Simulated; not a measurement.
# Re2AlSi2, LDA with spin-orbit coupling: a self-consistent calculation at fixed positions

Program: an electronic-structure code (development build), plane waves with its own PAW datasets. The cell is a known structure type with other elements put in, at an estimated volume. It was generated, and needn't be a real material.

## Input

Lengths are in Å, energies in eV and positions fractional. Keys for the starting density, mixing and convergence are left out.

```yaml
crystal:
  lattice:
    - [3.331175, 0.0, 0.0]
    - [1.665588, -6.266608, 0.0]
    - [0.0, 0.0, -3.365425]
  atoms:
    - { symbol: Re, position: [0.14686, 0.70628, 0.0] }
    - { symbol: Re, position: [0.85314, 0.29372, 0.0] }
    - { symbol: Al, position: [0.5, 0.0, 0.5] }
    - { symbol: Si, position: [0.29401, 0.41198, 0.5] }
    - { symbol: Si, position: [0.70599, 0.58802, 0.5] }
kpoints:
  mp_grid: { grid: [6, 3, 5], shift: [0.5, 0.0, 0.0] }
magnetization:
  noncollinear: true
  spin_orbit: true
scf:
  occupations: { method: fermi_dirac }
hamiltonian:
  pseudopotentials: { kind: paw_fr }
  xc: lda
basis:
  ecutwfc: 420
```

## Result

- Free energy: -22993.1215 eV per cell, -4598.6243 eV per atom (its zero depends on the PAW datasets)
- Energy extrapolated to zero smearing: -22993.0359 eV per cell
- Valence electrons: 41
- k-points at the start of the run: 27
- Spin: spinor wavefunctions, with every site's spin moment under 0.01 μB

Electrons near each atom are the smooth valence density's integral over a sphere (radii in Å: Re 1.40, Al 1.40, Si 1.40). The spheres may overlap, only waves up to 11 Å⁻¹ are summed, and the values aren't ionic charges.

| Atom | Electrons |
|---|---|
| Re 1 | 13.97 |
| Re 2 | 13.97 |
| Al 3 | 2.06 |
| Si 4 | 5.01 |
| Si 5 | 5.01 |

Long-wave Fourier components of the smooth valence density, as its integral over the cell times exp(-iG·r), in electrons:

| h k l | d, Å | Re | Im |
|---|---|---|---|
| 0 1 0 | 6.267 | -10.1 | 0.00 |
| 0 0 1 | 3.365 | 14.8 | 0.00 |
| 1 0 0 | 3.219 | 9.36 | 0.00 |
| 1 1 0 | 3.219 | 9.36 | 0.00 |
| 0 2 0 | 3.133 | -12.9 | 0.00 |
| 0 1 1 | 2.965 | -2.99 | 0.00 |
| 0 1 -1 | 2.965 | -2.99 | 0.00 |
| 1 -1 0 | 2.605 | -12.2 | 0.00 |
| 1 2 0 | 2.605 | -12.2 | 0.00 |
| 1 0 1 | 2.326 | 7.31 | 0.00 |
| 1 0 -1 | 2.326 | 7.31 | 0.00 |
| 1 1 1 | 2.326 | 7.31 | 0.00 |
| 1 1 -1 | 2.326 | 7.31 | 0.00 |
| 0 2 1 | 2.293 | -10.2 | 0.00 |

This state isn't known to be the ground state.
